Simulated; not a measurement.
# S6P2Ag2, a composed functional: a self-consistent calculation at fixed positions

Program: an electronic-structure code (development build), plane waves with its own PAW datasets. The cell is strained, with displaced atoms. It was generated, and needn't be a real material.

## Input

Lengths are in Å, energies in eV and positions fractional. Keys for the starting density, mixing and convergence are left out.

```yaml
crystal:
  lattice:
    - [5.522787, 3.453525, -0.00154]
    - [5.516051, -3.442734, -0.005778]
    - [1.54595, -3.44988, -5.305449]
  atoms:
    - { symbol: S, position: [0.189025, 0.125839, 0.048171] }
    - { symbol: S, position: [0.845246, 0.862467, 0.96639] }
    - { symbol: P, position: [0.336953, 0.946826, 0.38857] }
    - { symbol: P, position: [0.679373, 0.070888, 0.609302] }
    - { symbol: S, position: [0.284402, 0.232286, 0.503816] }
    - { symbol: S, position: [0.710918, 0.789214, 0.487864] }
    - { symbol: S, position: [0.298098, 0.679579, 0.645281] }
    - { symbol: S, position: [0.702136, 0.339389, 0.376488] }
    - { symbol: Ag, position: [0.265557, 0.735063, 0.959033] }
    - { symbol: Ag, position: [0.692577, 0.31169, 0.980837] }
kpoints:
  mp_grid: { grid: [4, 4, 4], shift: [0.0, 0.5, 0.5] }
magnetization:
  spin_polarized: false
scf:
  occupations: { method: fermi_dirac }
  lower_state_search: "off"
hamiltonian:
  pseudopotentials: { kind: paw }
  xc: { exchange: b88, correlation: lda }
basis:
  ecutwfc: 420
```

## Result

- Free energy: -22404.2525 eV per cell, -2240.4252 eV per atom (its zero depends on the PAW datasets)
- Energy extrapolated to zero smearing: -22404.2524 eV per cell
- Valence electrons: 84
- k-points at the start of the run: 32
- Spin: not polarised

Electrons near each atom are the smooth valence density's integral over a sphere (radii in Å: S 1.32, P 1.39, Ag 1.40). The spheres may overlap, only waves up to 11 Å⁻¹ are summed, and the values aren't ionic charges.

| Atom | Electrons |
|---|---|
| S 1 | 5.70 |
| S 2 | 5.63 |
| P 3 | 6.05 |
| P 4 | 5.99 |
| S 5 | 5.45 |
| S 6 | 5.52 |
| S 7 | 5.92 |
| S 8 | 5.87 |
| Ag 9 | 18.18 |
| Ag 10 | 18.03 |

Long-wave Fourier components of the smooth valence density, as the integral over the cell of the density times exp(-iG·r), in electrons:

| h k l | d, Å | Re | Im |
|---|---|---|---|
| 1 0 0 | 5.439 | -11.3 | -1.32 |
| 0 1 1 | 5.435 | -13.3 | 0.15 |
| 0 0 1 | 5.302 | 20.5 | 5.91 |
| 1 1 0 | 5.297 | 28.9 | -0.26 |
| 1 0 -1 | 4.782 | -0.40 | -0.49 |
| 0 1 0 | 4.771 | 1.66 | 1.11 |
| 1 1 1 | 4.420 | 24.2 | 6.85 |
| 1 -1 -1 | 3.448 | -12.4 | -2.29 |
| 1 1 -1 | 3.311 | 31.5 | -6.35 |
| 0 1 2 | 3.246 | -3.20 | -3.43 |
| 2 1 0 | 3.245 | -13.7 | 0.88 |
| 1 0 1 | 3.244 | 3.57 | -1.81 |
| 1 2 1 | 3.240 | -18.0 | 0.91 |
| 2 0 -1 | 2.893 | -13.7 | -0.94 |

This state isn't known to be the ground state.
